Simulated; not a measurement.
# P8Na2Au2, a composed functional: a self-consistent calculation at fixed positions

Program: an electronic-structure code (development build), plane waves with its own PAW datasets. The cell is a known structure type with other elements put in, at an estimated volume, with no exact symmetry. It was generated, and needn't be a real material.

## Input

Lengths are in Å, energies in eV and positions fractional. Keys for the starting density, mixing and convergence are left out.

```yaml
crystal:
  lattice:
    - [0.22192945, 6.5517151, -0.13100052]
    - [6.19454929, 0.22192945, 0.04361979]
    - [3.16767521, 3.50864884, -5.82618133]
  atoms:
    - { symbol: P, position: [0.806442, 0.314663, 0.730181] }
    - { symbol: P, position: [0.314892, 0.464499, 0.727972] }
    - { symbol: P, position: [0.452713, 0.960721, 0.727099] }
    - { symbol: P, position: [0.946998, 0.819615, 0.72741] }
    - { symbol: P, position: [0.692702, 0.540877, 0.275374] }
    - { symbol: P, position: [0.187919, 0.692359, 0.254638] }
    - { symbol: P, position: [0.03757, 0.195721, 0.271138] }
    - { symbol: P, position: [0.545809, 0.037842, 0.270357] }
    - { symbol: Na, position: [0.249615, 0.261165, 0.497119] }
    - { symbol: Na, position: [0.7535, 0.762011, 0.503453] }
    - { symbol: Au, position: [0.49273, 0.989315, 0.01207] }
    - { symbol: Au, position: [0.996675, 0.499225, 0.005894] }
kpoints:
  mp_grid: { grid: [3, 4, 3], shift: [0.0, 0.0, 0.5] }
magnetization:
  spin_polarized: false
scf:
  occupations: { method: methfessel_paxton, width: 0.045 }
  lower_state_search: "off"
hamiltonian:
  pseudopotentials: { kind: paw }
  xc:
    exchange: { pbe: { weight: 1.0, kappa: 1.139, mu: 0.1151 } }
    correlation: pbe
basis:
  ecutwfc: 420
```

## Result

- Free energy: -34787.1557 eV per cell, -2898.9296 eV per atom (its zero depends on the PAW datasets)
- Energy extrapolated to zero smearing: -34787.1555 eV per cell
- Valence electrons: 96
- k-points at the start of the run: 19
- Spin: not polarised

Electrons near each atom are the smooth valence density's integral over a sphere (radii in Å: P 1.39, Na 1.40, Au 1.40). The spheres may overlap, only waves up to 11 Å⁻¹ are summed, and the values aren't ionic charges.

| Atom | Electrons |
|---|---|
| P 1 | 4.22 |
| P 2 | 4.41 |
| P 3 | 4.19 |
| P 4 | 4.20 |
| P 5 | 4.53 |
| P 6 | 4.45 |
| P 7 | 4.39 |
| P 8 | 4.27 |
| Na 9 | 8.66 |
| Na 10 | 8.72 |
| Au 11 | 18.39 |
| Au 12 | 18.62 |

Long-wave Fourier components of the smooth valence density, as its integral over the cell times exp(-iG·r), in electrons:

| h k l | d, Å | Re | Im |
|---|---|---|---|
| 1 0 1 | 5.793 | -0.35 | -0.61 |
| 0 0 1 | 5.778 | 12.8 | -1.86 |
| 1 0 0 | 5.589 | 0.12 | 0.01 |
| 0 1 0 | 5.489 | 0.04 | 1.09 |
| 0 1 1 | 5.415 | -0.37 | 0.76 |
| 1 1 1 | 4.657 | -19.8 | -1.16 |
| 1 -1 0 | 4.342 | -19.1 | 1.13 |
| 1 1 2 | 3.658 | -40.2 | 2.09 |
| 1 1 0 | 3.595 | -40.2 | -0.75 |
| 1 -1 1 | 3.538 | -40.1 | 1.14 |
| 1 -1 -1 | 3.408 | -39.5 | -2.64 |
| 1 0 2 | 3.381 | 0.26 | 0.42 |
| 0 1 -1 | 3.294 | 0.02 | 1.32 |
| 2 0 1 | 3.268 | 28.7 | -0.41 |

This state isn't known to be the ground state.
